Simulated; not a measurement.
# Bi2O2Cl2, r2SCAN0: a self-consistent calculation at fixed positions

Program: an electronic-structure code (development build), plane waves with its own PAW datasets. The cell is a known structure type with other elements put in, at an estimated volume. It was generated, and needn't be a real material.

## Input

Lengths are in Å, energies in eV and positions fractional. Keys for the starting density, mixing and convergence are left out.

```yaml
crystal:
  lattice:
    - [3.64788, 0.0, 0.0]
    - [0.0, 3.64788, 0.0]
    - [0.0, 0.0, 8.356711]
  atoms:
    - { symbol: Bi, position: [0.0, 0.5, 0.132] }
    - { symbol: Bi, position: [0.5, 0.0, 0.868] }
    - { symbol: O, position: [0.0, 0.0, 0.0] }
    - { symbol: O, position: [0.5, 0.5, 0.0] }
    - { symbol: Cl, position: [0.0, 0.5, 0.668] }
    - { symbol: Cl, position: [0.5, 0.0, 0.332] }
kpoints:
  mp_grid: { grid: [3, 3, 1], shift: [0, 0, 0] }
magnetization:
  spin_polarized: false
scf:
  occupations: { method: fermi_dirac, width: 0.0991 }
hamiltonian:
  pseudopotentials: { kind: paw }
  xc: r2scan0
basis:
  ecutwfc: 500
```

## Result

The hybrid ran on the mesh above. Its free energy and density were then corrected to a 5×5×2 mesh, by adding the change that an r2SCAN run showed between the two meshes.

- Free energy: -28121.1635 eV per cell, -4686.8606 eV per atom (its zero depends on the PAW datasets)
- Valence electrons: 56
- k-points at the start of the run: 3
- Spin: not polarised

Electrons near each atom are the smooth valence density's integral over a sphere (radii in Å: Bi 1.40, O 0.95, Cl 1.28). The spheres may overlap, only waves up to 11 Å⁻¹ are summed, and the values aren't ionic charges.

| Atom | Electrons |
|---|---|
| Bi 1 | 12.92 |
| Bi 2 | 12.92 |
| O 3 | 5.96 |
| O 4 | 5.96 |
| Cl 5 | 6.22 |
| Cl 6 | 6.22 |

Long-wave Fourier components of the smooth valence density, as its integral over the cell times exp(-iG·r), in electrons:

| h k l | d, Å | Re | Im |
|---|---|---|---|
| 0 0 1 | 8.357 | 23.2 | 0.00 |
| 0 0 2 | 4.178 | 3.36 | 0.00 |
| 0 1 1 | 3.343 | 0.00 | 5.74 |
| 0 1 -1 | 3.343 | 0.00 | -5.74 |
| 1 0 1 | 3.343 | 0.00 | -5.74 |
| 1 0 -1 | 3.343 | 0.00 | 5.74 |
| 0 0 3 | 2.786 | 3.27 | 0.00 |
| 0 1 2 | 2.748 | 0.00 | 19.4 |
| 0 1 -2 | 2.748 | 0.00 | -19.4 |
| 1 0 2 | 2.748 | 0.00 | -19.4 |
| 1 0 -2 | 2.748 | 0.00 | 19.4 |
| 1 1 0 | 2.579 | -10.5 | 0.00 |
| 1 -1 0 | 2.579 | -10.5 | 0.00 |
| 1 1 1 | 2.465 | 1.85 | 0.00 |

This state isn't known to be the ground state.
